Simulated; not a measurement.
# GePt3, PBE: a self-consistent calculation at fixed positions

Program: an electronic-structure code (development build), plane waves with its own PAW datasets. The cell is a known structure type with other elements put in, then strained and with its atoms displaced. It was generated, and needn't be a real material.

## Input

Lengths are in Å, energies in eV and positions fractional. Keys for the starting density, mixing and convergence are left out.

```yaml
crystal:
  lattice:
    - [3.888126, -0.026319, -0.012457]
    - [-0.026319, 3.915267, -0.00717]
    - [-0.012457, -0.00717, 3.933326]
  atoms:
    - { symbol: Ge, position: [0.03035, 0.044272, 0.997815] }
    - { symbol: Pt, position: [0.952732, 0.459361, 0.453593] }
    - { symbol: Pt, position: [0.524096, 0.909559, 0.443318] }
    - { symbol: Pt, position: [0.477414, 0.521655, 0.992162] }
kpoints:
  mp_grid: { grid: [5, 5, 5], shift: [0.0, 0.0, 0.5] }
magnetization:
  spin_polarized: false
scf:
  occupations: { method: fermi_dirac }
  lower_state_search: "off"
hamiltonian:
  pseudopotentials: { kind: paw }
  xc: pbe
basis:
  ecutwfc: 420
```

## Result

- Free energy: -41863.2081 eV per cell, -10465.8020 eV per atom (its zero depends on the PAW datasets)
- Energy extrapolated to zero smearing: -41863.1835 eV per cell
- Valence electrons: 68
- k-points at the start of the run: 63
- Spin: not polarised

Electrons near each atom are the smooth valence density's integral over a sphere (radii in Å: Ge 1.40, Pt 1.40). The spheres may overlap, only waves up to 11 Å⁻¹ are summed, and the values aren't ionic charges.

| Atom | Electrons |
|---|---|
| Ge 1 | 13.17 |
| Pt 2 | 17.30 |
| Pt 3 | 17.41 |
| Pt 4 | 17.37 |

Long-wave Fourier components of the smooth valence density, as its integral over the cell times exp(-iG·r), in electrons:

| h k l | d, Å | Re | Im |
|---|---|---|---|
| 0 0 1 | 3.933 | -0.93 | -7.65 |
| 0 1 0 | 3.915 | -4.23 | 2.55 |
| 1 0 0 | 3.888 | -2.75 | 1.90 |
| 0 1 -1 | 2.780 | -0.89 | -3.27 |
| 1 -1 0 | 2.777 | 1.19 | 9.81 |
| 1 0 -1 | 2.774 | -2.31 | -7.76 |
| 0 1 1 | 2.770 | 1.35 | -4.32 |
| 1 0 1 | 2.756 | 0.67 | -7.05 |
| 1 1 0 | 2.740 | 0.53 | -13.3 |
| 1 -1 -1 | 2.271 | 26.8 | -6.46 |
| 1 -1 1 | 2.267 | 30.0 | 3.10 |
| 1 1 -1 | 2.256 | 30.0 | -1.56 |
| 1 1 1 | 2.241 | 25.3 | 8.04 |
| 0 0 2 | 1.967 | 23.2 | 8.25 |

This state isn't known to be the ground state.
